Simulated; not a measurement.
# F6Cs2Cu, a composed functional: a self-consistent calculation at fixed positions

Program: an electronic-structure code (development build), plane waves with its own PAW datasets. The cell matches entry 1540258 of the Crystallography Open Database, at 1.000 times its volume per atom.

## Input

Lengths are in Å, energies in eV and positions fractional. Keys for the starting density, mixing and convergence are left out.

```yaml
crystal:
  lattice:
    - [-3.137926, 3.137926, 4.434677]
    - [3.137926, -3.137926, 4.434677]
    - [3.137926, 3.137926, -4.434677]
  atoms:
    - { symbol: F, position: [0.199, 0.199, 0.0] }
    - { symbol: F, position: [0.801, 0.801, 0.0] }
    - { symbol: F, position: [0.197, 0.197, 0.394] }
    - { symbol: F, position: [0.197, 0.803, 0.0] }
    - { symbol: F, position: [0.803, 0.803, 0.606] }
    - { symbol: F, position: [0.803, 0.197, 0.0] }
    - { symbol: Cs, position: [0.75, 0.25, 0.5] }
    - { symbol: Cs, position: [0.25, 0.75, 0.5] }
    - { symbol: Cu, position: [0.0, 0.0, 0.0] }
kpoints:
  mp_grid: { grid: [2, 2, 3], shift: [0, 0, 0] }
magnetization:
  spin_polarized: false
scf:
  occupations: { method: fermi_dirac }
hamiltonian:
  pseudopotentials: { kind: paw }
  xc: { exchange: pbe, correlation: pbe, exx: { coeff: 0.185 } }
basis:
  ecutwfc: 420
```

## Result

The hybrid ran on the mesh above. Its free energy and density were then corrected to a 4×4×4 mesh, by adding the change that a PBE run showed between the two meshes.

- Free energy: -22821.0682 eV per cell, -2535.6742 eV per atom (its zero depends on the PAW datasets)
- Valence electrons: 79
- k-points at the start of the run: 6
- Spin: not polarised

Electrons near each atom are the smooth valence density's integral over a sphere (radii in Å: F 0.96, Cs 1.40, Cu 1.40). The spheres may overlap, only waves up to 11 Å⁻¹ are summed, and the values aren't ionic charges.

| Atom | Electrons |
|---|---|
| F 1 | 6.74 |
| F 2 | 6.74 |
| F 3 | 6.70 |
| F 4 | 6.73 |
| F 5 | 6.70 |
| F 6 | 6.73 |
| Cs 7 | 6.69 |
| Cs 8 | 6.69 |
| Cu 9 | 21.57 |

Long-wave Fourier components of the smooth valence density, as its integral over the cell times exp(-iG·r), in electrons:

| h k l | d, Å | Re | Im |
|---|---|---|---|
| 0 1 0 | 5.123 | 29.4 | 0.00 |
| 0 1 -1 | 5.123 | 29.4 | 0.00 |
| 1 0 0 | 5.123 | 29.4 | 0.00 |
| 1 0 -1 | 5.123 | 29.4 | 0.00 |
| 0 0 1 | 4.438 | 21.2 | 0.00 |
| 1 -1 0 | 4.438 | 21.1 | 0.00 |
| 1 1 -1 | 4.435 | 20.7 | 0.00 |
| 1 -1 1 | 3.138 | 14.6 | 0.00 |
| 1 -1 -1 | 3.138 | 14.6 | 0.00 |
| 0 2 -1 | 3.137 | 14.2 | 0.00 |
| 1 1 0 | 3.137 | 14.3 | 0.00 |
| 1 1 -2 | 3.137 | 14.3 | 0.00 |
| 2 0 -1 | 3.137 | 14.2 | 0.00 |
| 2 -1 0 | 2.676 | 11.3 | 0.00 |

This state isn't known to be the ground state.
